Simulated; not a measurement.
# Sn2Tb2Zn2, HSE06: a self-consistent calculation at fixed positions

Program: an electronic-structure code (development build), plane waves with its own PAW datasets. The cell is a known structure type with other elements put in, at an estimated volume. It was generated, and needn't be a real material.

## Input

Lengths are in Å, energies in eV and positions fractional. Keys for the starting density, mixing and convergence are left out.

```yaml
crystal:
  lattice:
    - [2.265467, 3.9239, 0.0]
    - [-2.265467, 3.9239, 0.0]
    - [0.0, 0.0, 9.490951]
  atoms:
    - { symbol: Sn, position: [0.3333, 0.3334, 0.25] }
    - { symbol: Sn, position: [0.6666, 0.6667, 0.75] }
    - { symbol: Tb, position: [0.0, 0.0, 0.0] }
    - { symbol: Tb, position: [0.0, 0.0, 0.5] }
    - { symbol: Zn, position: [0.3333, 0.3334, 0.75] }
    - { symbol: Zn, position: [0.6666, 0.6667, 0.25] }
kpoints:
  mp_grid: { grid: [3, 3, 1], shift: [0, 0, 0] }
magnetization:
  spin_polarized: false
scf:
  occupations: { method: fermi_dirac, width: 0.0325 }
hamiltonian:
  pseudopotentials: { kind: paw }
  xc: hse06
basis:
  ecutwfc: 420
```

## Result

The hybrid ran on the mesh above. Its free energy and density were then corrected to a 5×5×2 mesh, by adding the change that a PBE run showed between the two meshes.

- Free energy: -38573.9443 eV per cell, -6428.9907 eV per atom (its zero depends on the PAW datasets)
- Valence electrons: 90
- Spin: not polarised

Electrons near each atom are the smooth valence density's integral over a sphere (radii in Å: Sn 1.40, Tb 1.40, Zn 1.40). The spheres may overlap, only waves up to 11 Å⁻¹ are summed, and the values aren't ionic charges.

| Atom | Electrons |
|---|---|
| Sn 1 | 12.37 |
| Sn 2 | 12.37 |
| Tb 3 | 16.49 |
| Tb 4 | 16.49 |
| Zn 5 | 11.28 |
| Zn 6 | 11.28 |

Long-wave Fourier components of the smooth valence density, as its integral over the cell times exp(-iG·r), in electrons:

| h k l | d, Å | Re | Im |
|---|---|---|---|
| 0 0 2 | 4.745 | -12.6 | 0.00 |
| 0 1 0 | 3.924 | 7.57 | 0.01 |
| 1 0 0 | 3.924 | 7.57 | 0.00 |
| 1 1 0 | 3.924 | 7.58 | -0.01 |
| 0 1 1 | 3.626 | -0.32 | 0.00 |
| 0 1 -1 | 3.626 | 0.32 | 0.00 |
| 1 0 1 | 3.626 | -0.30 | 0.00 |
| 1 0 -1 | 3.626 | 0.30 | 0.00 |
| 1 1 1 | 3.626 | 0.32 | 0.00 |
| 1 1 -1 | 3.626 | -0.32 | 0.00 |
| 0 1 2 | 3.024 | 39.7 | 0.00 |
| 0 1 -2 | 3.024 | 39.6 | 0.00 |
| 1 0 2 | 3.024 | 39.6 | 0.01 |
| 1 0 -2 | 3.024 | 39.6 | 0.01 |

This state isn't known to be the ground state.
